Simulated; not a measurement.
# NaBr6YCs2, HSE06: a self-consistent calculation at fixed positions

Program: an electronic-structure code (development build), plane waves with its own PAW datasets. The cell is strained, with displaced atoms. It was generated, and needn't be a real material.

## Input

Lengths are in Å, energies in eV and positions fractional. Keys for the starting density, mixing and convergence are left out.

```yaml
crystal:
  lattice:
    - [0.067299, 5.834535, 5.785735]
    - [5.705529, 0.04333, 5.809704]
    - [5.752064, 5.905039, -0.003205]
  atoms:
    - { symbol: Na, position: [0.495862, 0.503154, 0.505663] }
    - { symbol: Br, position: [0.755702, 0.250392, 0.248458] }
    - { symbol: Br, position: [0.238608, 0.76012, 0.246069] }
    - { symbol: Br, position: [0.238792, 0.754137, 0.762053] }
    - { symbol: Br, position: [0.753985, 0.242837, 0.761927] }
    - { symbol: Br, position: [0.241293, 0.246297, 0.754453] }
    - { symbol: Br, position: [0.756937, 0.758203, 0.236072] }
    - { symbol: "Y", position: [0.99611, 0.002926, 0.00149] }
    - { symbol: Cs, position: [0.247996, 0.252242, 0.247624] }
    - { symbol: Cs, position: [0.744127, 0.757011, 0.743251] }
kpoints:
  mp_grid: { grid: [2, 2, 2], shift: [0, 0, 0] }
magnetization:
  spin_polarized: false
scf:
  occupations: { method: fermi_dirac }
hamiltonian:
  pseudopotentials: { kind: paw }
  xc: hse06
basis:
  ecutwfc: 420
```

## Result

The hybrid ran on the mesh above. Its free energy and density were then corrected to a 3×3×3 mesh, by adding the change that a PBE run showed between the two meshes.

- Free energy: -33418.9901 eV per cell, -3341.8990 eV per atom (its zero depends on the PAW datasets)
- Valence electrons: 80
- k-points at the start of the run: 8
- Spin: not polarised

Electrons near each atom are the smooth valence density's integral over a sphere (radii in Å: Na 1.40, Br 1.40, Y 1.40, Cs 1.40). The spheres may overlap, only waves up to 11 Å⁻¹ are summed, and the values aren't ionic charges.

| Atom | Electrons |
|---|---|
| Na 1 | 8.20 |
| Br 2 | 6.13 |
| Br 3 | 6.12 |
| Br 4 | 6.14 |
| Br 5 | 6.13 |
| Br 6 | 6.13 |
| Br 7 | 6.13 |
| Y 8 | 8.69 |
| Cs 9 | 6.67 |
| Cs 10 | 6.67 |

Long-wave Fourier components of the smooth valence density, as its integral over the cell times exp(-iG·r), in electrons:

| h k l | d, Å | Re | Im |
|---|---|---|---|
| 0 0 1 | 6.720 | 2.40 | 0.18 |
| 1 1 1 | 6.716 | 1.82 | 0.20 |
| 0 1 0 | 6.648 | 2.20 | -0.02 |
| 1 0 0 | 6.611 | 2.38 | 0.02 |
| 1 0 1 | 5.847 | 15.0 | -0.39 |
| 1 1 0 | 5.799 | 14.9 | 0.45 |
| 0 1 1 | 5.694 | 14.8 | -0.34 |
| 0 1 -1 | 4.127 | 14.9 | -0.08 |
| 1 1 2 | 4.120 | 14.8 | 1.30 |
| 2 1 1 | 4.108 | 14.8 | 0.14 |
| 1 2 1 | 4.071 | 14.7 | -0.40 |
| 1 0 -1 | 4.056 | 14.7 | 0.84 |
| 1 -1 0 | 4.040 | 14.7 | 0.74 |
| 1 0 2 | 3.538 | -1.03 | 0.44 |

This state isn't known to be the ground state.
